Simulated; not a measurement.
# MgOsF5, revPBE with spin-orbit coupling: a self-consistent calculation at fixed positions

Program: an electronic-structure code (development build), plane waves with its own PAW datasets. The cell is a known structure type with other elements put in, at an estimated volume. It was generated, and needn't be a real material.

## Input

Lengths are in Å, energies in eV and positions fractional. Keys for the starting density, mixing and convergence are left out.

```yaml
crystal:
  lattice:
    - [0.0, 0.0, 3.5779699]
    - [3.66986806, -3.09171787, 1.78898495]
    - [3.66986806, 3.09171787, -1.78898495]
  atoms:
    - { symbol: Mg, position: [0.0, 0.0, 0.0] }
    - { symbol: Os, position: [0.0, 0.5, 0.5], spin: 2, spin_axis: [0.7166, 0.6037, -0.34933] }
    - { symbol: F, position: [0.0, 0.74, 0.74] }
    - { symbol: F, position: [0.0, 0.26, 0.26] }
    - { symbol: F, position: [0.5, 0.5, 0.5] }
    - { symbol: F, position: [0.71, 0.79, 0.21] }
    - { symbol: F, position: [0.29, 0.21, 0.79] }
kpoints:
  mp_grid: { grid: [6, 4, 4], shift: [0.5, 0.0, 0.0] }
magnetization:
  noncollinear: true
  spin_orbit: true
scf:
  occupations: { method: fermi_dirac }
hamiltonian:
  pseudopotentials: { kind: paw_fr }
  xc: revpbe
basis:
  ecutwfc: 420
```

## Result

- Free energy: -17393.9264 eV per cell, -2484.8466 eV per atom (its zero depends on the PAW datasets)
- Energy extrapolated to zero smearing: -17393.8815 eV per cell
- Valence electrons: 61
- k-points at the start of the run: 48
- Spin: spinor wavefunctions
- Total spin moment of the cell: about (0.0, 0.0, -0.1) μB

Electrons near each atom are the smooth valence density's integral over a sphere (radii in Å: Mg 1.40, Os 1.40, F 0.96). The spheres may overlap, only waves up to 11 Å⁻¹ are summed, and the values aren't ionic charges. The spin moments are the program's own, under a smooth weight round each atom that overlaps its neighbours', so an atom can show some of a neighbour's spin and they needn't add up to the total.

| Atom | Electrons | Spin moment (x, y, z), μB |
|---|---|---|
| Mg 1 | 9.40 | 0.00, 0.00, 0.00 |
| Os 2 | 17.75 | 0.00, 0.00, -0.06 |
| F 3 | 6.95 | 0.00, 0.00, -0.01 |
| F 4 | 6.95 | 0.00, 0.00, -0.01 |
| F 5 | 7.06 | 0.00, 0.00, -0.01 |
| F 6 | 6.91 | 0.00, 0.00, -0.01 |
| F 7 | 6.91 | 0.00, 0.00, -0.01 |

Long-wave Fourier components of the smooth valence density, as its integral over the cell times exp(-iG·r), in electrons:

| h k l | d, Å | Re | Im |
|---|---|---|---|
| 0 0 1 | 4.729 | -8.11 | 0.00 |
| 0 1 0 | 4.729 | -8.11 | 0.00 |
| 0 1 1 | 3.670 | 24.2 | 0.00 |
| 1 0 -1 | 3.216 | -8.96 | 0.00 |
| 1 1 0 | 3.216 | -8.96 | 0.00 |
| 1 0 0 | 3.097 | 19.4 | 0.00 |
| 1 1 -1 | 3.097 | 19.4 | 0.00 |
| 0 1 -1 | 3.092 | 23.5 | 0.00 |
| 1 0 -2 | 2.367 | -3.10 | 0.00 |
| 1 1 1 | 2.367 | -3.10 | 0.00 |
| 1 2 0 | 2.367 | -3.10 | 0.00 |
| 1 -1 -1 | 2.367 | -3.10 | 0.00 |
| 0 0 2 | 2.365 | 0.39 | 0.00 |
| 0 2 0 | 2.365 | 0.39 | 0.00 |

This state isn't known to be the ground state.
